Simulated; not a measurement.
# Ru3Os, ωPBEh: a self-consistent calculation at fixed positions

Program: an electronic-structure code (development build), plane waves with its own PAW datasets. The cell is a known structure type with other elements put in, at an estimated volume. It was generated, and needn't be a real material.

## Input

Lengths are in Å, energies in eV and positions fractional. Keys for the starting density, mixing and convergence are left out.

```yaml
crystal:
  lattice:
    - [3.895519, 0.0, 0.0]
    - [0.0, 3.895519, 0.0]
    - [0.0, 0.0, 3.895519]
  atoms:
    - { symbol: Ru, position: [0.0, 0.5, 0.5] }
    - { symbol: Ru, position: [0.5, 0.0, 0.5] }
    - { symbol: Ru, position: [0.5, 0.5, 0.0] }
    - { symbol: Os, position: [0.0, 0.0, 0.0] }
kpoints:
  mp_grid: { grid: [3, 3, 3], shift: [0, 0, 0] }
magnetization:
  spin_polarized: false
scf:
  occupations: { method: gaussian, width: 0.0117 }
hamiltonian:
  pseudopotentials: { kind: paw }
  xc: wpbeh
basis:
  ecutwfc: 420
```

## Result

The hybrid ran on the mesh above. Its free energy and density were then corrected to a 5×5×5 mesh, by adding the change that a PBE run showed between the two meshes.

- Free energy: -29008.8924 eV per cell, -7252.2231 eV per atom (its zero depends on the PAW datasets)
- Valence electrons: 64
- k-points at the start of the run: 4
- Spin: not polarised

Electrons near each atom are the smooth valence density's integral over a sphere (radii in Å: Ru 1.40, Os 1.40). The spheres may overlap, only waves up to 11 Å⁻¹ are summed, and the values aren't ionic charges.

| Atom | Electrons |
|---|---|
| Ru 1 | 15.22 |
| Ru 2 | 15.22 |
| Ru 3 | 15.22 |
| Os 4 | 14.79 |

Long-wave Fourier components of the smooth valence density, as its integral over the cell times exp(-iG·r), in electrons:

| h k l | d, Å | Re | Im |
|---|---|---|---|
| 0 0 1 | 3.896 | -0.47 | 0.00 |
| 0 1 0 | 3.896 | -0.47 | 0.00 |
| 1 0 0 | 3.896 | -0.47 | 0.00 |
| 0 1 1 | 2.755 | -0.64 | 0.00 |
| 0 1 -1 | 2.755 | -0.64 | 0.00 |
| 1 0 1 | 2.755 | -0.64 | 0.00 |
| 1 0 -1 | 2.755 | -0.64 | 0.00 |
| 1 1 0 | 2.755 | -0.64 | 0.00 |
| 1 -1 0 | 2.755 | -0.64 | 0.00 |
| 1 1 1 | 2.249 | 26.6 | 0.00 |
| 1 1 -1 | 2.249 | 26.6 | 0.00 |
| 1 -1 1 | 2.249 | 26.6 | 0.00 |
| 1 -1 -1 | 2.249 | 26.6 | 0.00 |
| 0 0 2 | 1.948 | 21.2 | 0.00 |

This state isn't known to be the ground state.
